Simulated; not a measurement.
# Cd7I16, r2SCAN: a self-consistent calculation at fixed positions

Program: an electronic-structure code (development build), plane waves with its own PAW datasets. The cell is a crystal's, with a point defect. It was generated, and needn't be a real material.

## Input

Lengths are in Å, energies in eV and positions fractional. Keys for the starting density, mixing and convergence are left out.

```yaml
crystal:
  lattice:
    - [6.233239, 3.687378, -0.00132]
    - [-4.080103, 7.244178, 0.02527]
    - [-2.063366, 3.65738, 13.757306]
  atoms:
    - { symbol: Cd, position: [0.998565, 0.990371, 0.001476] }
    - { symbol: Cd, position: [0.998132, 0.492078, 0.004567] }
    - { symbol: Cd, position: [0.527276, 0.98211, 0.488764] }
    - { symbol: Cd, position: [0.491996, 0.491248, 0.503907] }
    - { symbol: Cd, position: [0.505605, 0.255657, 0.994081] }
    - { symbol: Cd, position: [0.997784, 0.755398, 0.495877] }
    - { symbol: Cd, position: [0.009382, 0.261749, 0.491771] }
    - { symbol: I, position: [0.178891, 0.203659, 0.102235] }
    - { symbol: I, position: [0.171871, 0.681399, 0.115139] }
    - { symbol: I, position: [0.626326, 0.166041, 0.635273] }
    - { symbol: I, position: [0.6796, 0.939566, 0.109227] }
    - { symbol: I, position: [0.687187, 0.693859, 0.614499] }
    - { symbol: I, position: [0.662623, 0.451454, 0.120338] }
    - { symbol: I, position: [0.156773, 0.900592, 0.600487] }
    - { symbol: I, position: [0.169199, 0.435819, 0.630239] }
    - { symbol: I, position: [0.858422, 0.581621, 0.376859] }
    - { symbol: I, position: [0.822269, 0.072654, 0.384694] }
    - { symbol: I, position: [0.312254, 0.55346, 0.894708] }
    - { symbol: I, position: [0.337685, 0.295045, 0.364126] }
    - { symbol: I, position: [0.326382, 0.026285, 0.876246] }
    - { symbol: I, position: [0.329355, 0.804262, 0.382968] }
    - { symbol: I, position: [0.845314, 0.327116, 0.902178] }
    - { symbol: I, position: [0.852618, 0.833748, 0.882799] }
kpoints:
  mp_grid: { grid: [3, 3, 2], shift: [0.5, 0.0, 0.5] }
magnetization:
  spin_polarized: false
scf:
  occupations: { method: fermi_dirac }
  lower_state_search: "off"
hamiltonian:
  pseudopotentials: { kind: paw }
  xc: r2scan
basis:
  ecutwfc: 500
```

## Result

- Free energy: -178335.5619 eV per cell, -7753.7201 eV per atom (its zero depends on the PAW datasets)
- Energy extrapolated to zero smearing: -178335.3244 eV per cell
- Valence electrons: 412
- k-points at the start of the run: 9
- Spin: not polarised

Electrons near each atom are the smooth valence density's integral over a sphere (radii in Å: Cd 1.40, I 1.40). The spheres may overlap, only waves up to 11 Å⁻¹ are summed, and the values aren't ionic charges.

| Atom | Electrons |
|---|---|
| Cd 1 | 18.76 |
| Cd 2 | 18.87 |
| Cd 3 | 18.74 |
| Cd 4 | 18.54 |
| Cd 5 | 18.67 |
| Cd 6 | 18.90 |
| Cd 7 | 18.54 |
| I 8 | 15.18 |
| I 9 | 15.09 |
| I 10 | 15.08 |
| I 11 | 15.10 |
| I 12 | 15.18 |
| I 13 | 15.07 |
| I 14 | 15.22 |
| I 15 | 15.11 |
| I 16 | 15.13 |
| I 17 | 15.21 |
| I 18 | 15.12 |
| I 19 | 15.10 |
| I 20 | 15.04 |
| I 21 | 15.17 |
| I 22 | 15.22 |
| I 23 | 15.11 |

Long-wave Fourier components of the smooth valence density, as its integral over the cell times exp(-iG·r), in electrons:

| h k l | d, Å | Re | Im |
|---|---|---|---|
| 0 0 1 | 13.745 | -13.7 | -3.60 |
| 0 1 1 | 7.970 | -7.09 | -21.9 |
| 0 1 0 | 7.943 | -0.65 | -9.98 |
| 1 0 0 | 7.241 | 23.1 | -2.82 |
| 0 0 2 | 6.872 | 153 | 4.65 |
| 1 0 -1 | 6.407 | 18.2 | -1.16 |
| 1 0 1 | 6.405 | 21.8 | -1.54 |
| 0 1 2 | 6.175 | 4.06 | -1.20 |
| 0 1 -1 | 6.138 | -2.40 | -27.6 |
| 1 1 1 | 5.414 | 2.19 | 10.1 |
| 1 1 0 | 5.406 | -7.03 | 33.5 |
| 1 -1 -1 | 5.306 | -0.74 | -12.9 |
| 1 -1 0 | 5.297 | -4.27 | -14.6 |
| 1 0 -2 | 4.986 | 21.1 | -3.53 |

This state isn't known to be the ground state.
